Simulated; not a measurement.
# Hg2Pd4, a composed functional: a self-consistent calculation at fixed positions

Program: an electronic-structure code (development build), plane waves with its own PAW datasets. The cell is a known structure type with other elements put in, then strained and with its atoms displaced. It was generated, and needn't be a real material.

## Input

Lengths are in Å, energies in eV and positions fractional. Keys for the starting density, mixing and convergence are left out.

```yaml
crystal:
  lattice:
    - [1.569299, 2.634677, 0.051139]
    - [-1.531031, 2.612583, 0.006229]
    - [0.178374, 0.131553, 11.985467]
  atoms:
    - { symbol: Hg, position: [0.343975, 0.34518, 0.251236] }
    - { symbol: Hg, position: [0.699296, 0.688381, 0.749961] }
    - { symbol: Pd, position: [0.347304, 0.3152, 0.615911] }
    - { symbol: Pd, position: [0.697675, 0.661227, 0.121873] }
    - { symbol: Pd, position: [0.316081, 0.344155, 0.889192] }
    - { symbol: Pd, position: [0.679305, 0.636083, 0.384488] }
kpoints:
  mp_grid: { grid: [7, 7, 2], shift: [0.0, 0.5, 0.5] }
magnetization:
  spin_polarized: false
scf:
  occupations: { method: fermi_dirac, width: 0.0373 }
  lower_state_search: "off"
hamiltonian:
  pseudopotentials: { kind: paw }
  xc:
    exchange: { pbe: { weight: 1.0, kappa: 1.287, mu: 0.1701 } }
    correlation: lyp
basis:
  ecutwfc: 420
```

## Result

- Free energy: -55181.6425 eV per cell, -9196.9404 eV per atom (its zero depends on the PAW datasets)
- Energy extrapolated to zero smearing: -55181.6341 eV per cell
- Valence electrons: 112
- k-points at the start of the run: 49
- Spin: not polarised

Electrons near each atom are the smooth valence density's integral over a sphere (radii in Å: Hg 1.40, Pd 1.40). The spheres may overlap, only waves up to 11 Å⁻¹ are summed, and the values aren't ionic charges.

| Atom | Electrons |
|---|---|
| Hg 1 | 19.67 |
| Hg 2 | 19.51 |
| Pd 3 | 17.66 |
| Pd 4 | 17.75 |
| Pd 5 | 17.55 |
| Pd 6 | 17.68 |

Long-wave Fourier components of the smooth valence density, as its integral over the cell times exp(-iG·r), in electrons:

| h k l | d, Å | Re | Im |
|---|---|---|---|
| 0 0 1 | 11.979 | -0.26 | -0.87 |
| 0 0 2 | 5.990 | -27.8 | 0.02 |
| 0 0 3 | 3.993 | 0.18 | 1.63 |
| 0 0 4 | 2.995 | -20.4 | 2.90 |
| 1 0 0 | 2.685 | -28.2 | 2.57 |
| 0 1 0 | 2.652 | -33.0 | -0.41 |
| 1 0 1 | 2.640 | 7.42 | 0.52 |
| 1 1 0 | 2.623 | -34.2 | 3.11 |
| 1 0 -1 | 2.600 | -2.99 | -2.10 |
| 0 1 -1 | 2.597 | -4.02 | -2.82 |
| 0 1 1 | 2.582 | 3.68 | 4.89 |
| 1 1 1 | 2.574 | -7.74 | -2.72 |
| 1 1 -1 | 2.551 | 4.19 | 5.35 |
| 1 0 2 | 2.484 | 8.62 | -1.74 |

This state isn't known to be the ground state.
